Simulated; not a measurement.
# SeHg5, r2SCAN0: a self-consistent calculation at fixed positions

Program: an electronic-structure code (development build), plane waves with its own PAW datasets. The cell is a known structure type with other elements put in, at an estimated volume. It was generated, and needn't be a real material.

## Input

Lengths are in Å, energies in eV and positions fractional. Keys for the starting density, mixing and convergence are left out.

```yaml
crystal:
  lattice:
    - [0.0, 4.203855, 4.203855]
    - [4.203855, 0.0, 4.203855]
    - [4.203855, 4.203855, 0.0]
  atoms:
    - { symbol: Se, position: [0.0, 0.0, 0.0] }
    - { symbol: Hg, position: [0.625, 0.625, 0.625] }
    - { symbol: Hg, position: [0.125, 0.625, 0.625] }
    - { symbol: Hg, position: [0.625, 0.625, 0.125] }
    - { symbol: Hg, position: [0.625, 0.125, 0.625] }
    - { symbol: Hg, position: [0.25, 0.25, 0.25] }
kpoints:
  mp_grid: { grid: [2, 2, 2], shift: [0, 0, 0] }
magnetization:
  spin_polarized: false
scf:
  occupations: { method: gaussian, width: 0.0526 }
hamiltonian:
  pseudopotentials: { kind: paw }
  xc: r2scan0
basis:
  ecutwfc: 500
```

## Result

The hybrid ran on the mesh above. Its free energy and density were then corrected to a 4×4×4 mesh, by adding the change that an r2SCAN run showed between the two meshes.

- Free energy: -74601.0884 eV per cell, -12433.5147 eV per atom (its zero depends on the PAW datasets)
- Valence electrons: 116
- k-points at the start of the run: 3
- Spin: not polarised

Electrons near each atom are the smooth valence density's integral over a sphere (radii in Å: Se 1.40, Hg 1.40). The spheres may overlap, only waves up to 11 Å⁻¹ are summed, and the values aren't ionic charges.

| Atom | Electrons |
|---|---|
| Se 1 | 14.72 |
| Hg 2 | 18.54 |
| Hg 3 | 18.54 |
| Hg 4 | 18.54 |
| Hg 5 | 18.54 |
| Hg 6 | 18.52 |

Long-wave Fourier components of the smooth valence density, as its integral over the cell times exp(-iG·r), in electrons:

| h k l | d, Å | Re | Im |
|---|---|---|---|
| 0 0 1 | 4.854 | -9.59 | 6.74 |
| 0 1 0 | 4.854 | -9.59 | 6.74 |
| 1 0 0 | 4.854 | -9.59 | 6.74 |
| 1 1 1 | 4.854 | -9.59 | -6.74 |
| 0 1 1 | 4.204 | -2.55 | 0.00 |
| 1 0 1 | 4.204 | -2.55 | 0.00 |
| 1 1 0 | 4.204 | -2.55 | 0.00 |
| 0 1 -1 | 2.973 | 23.3 | 0.00 |
| 1 0 -1 | 2.973 | 23.3 | 0.00 |
| 1 1 2 | 2.973 | 23.3 | 0.00 |
| 1 -1 0 | 2.973 | 23.3 | 0.00 |
| 1 2 1 | 2.973 | 23.3 | 0.00 |
| 2 1 1 | 2.973 | 23.3 | 0.00 |
| 0 1 2 | 2.535 | 24.6 | 25.8 |

This state isn't known to be the ground state.
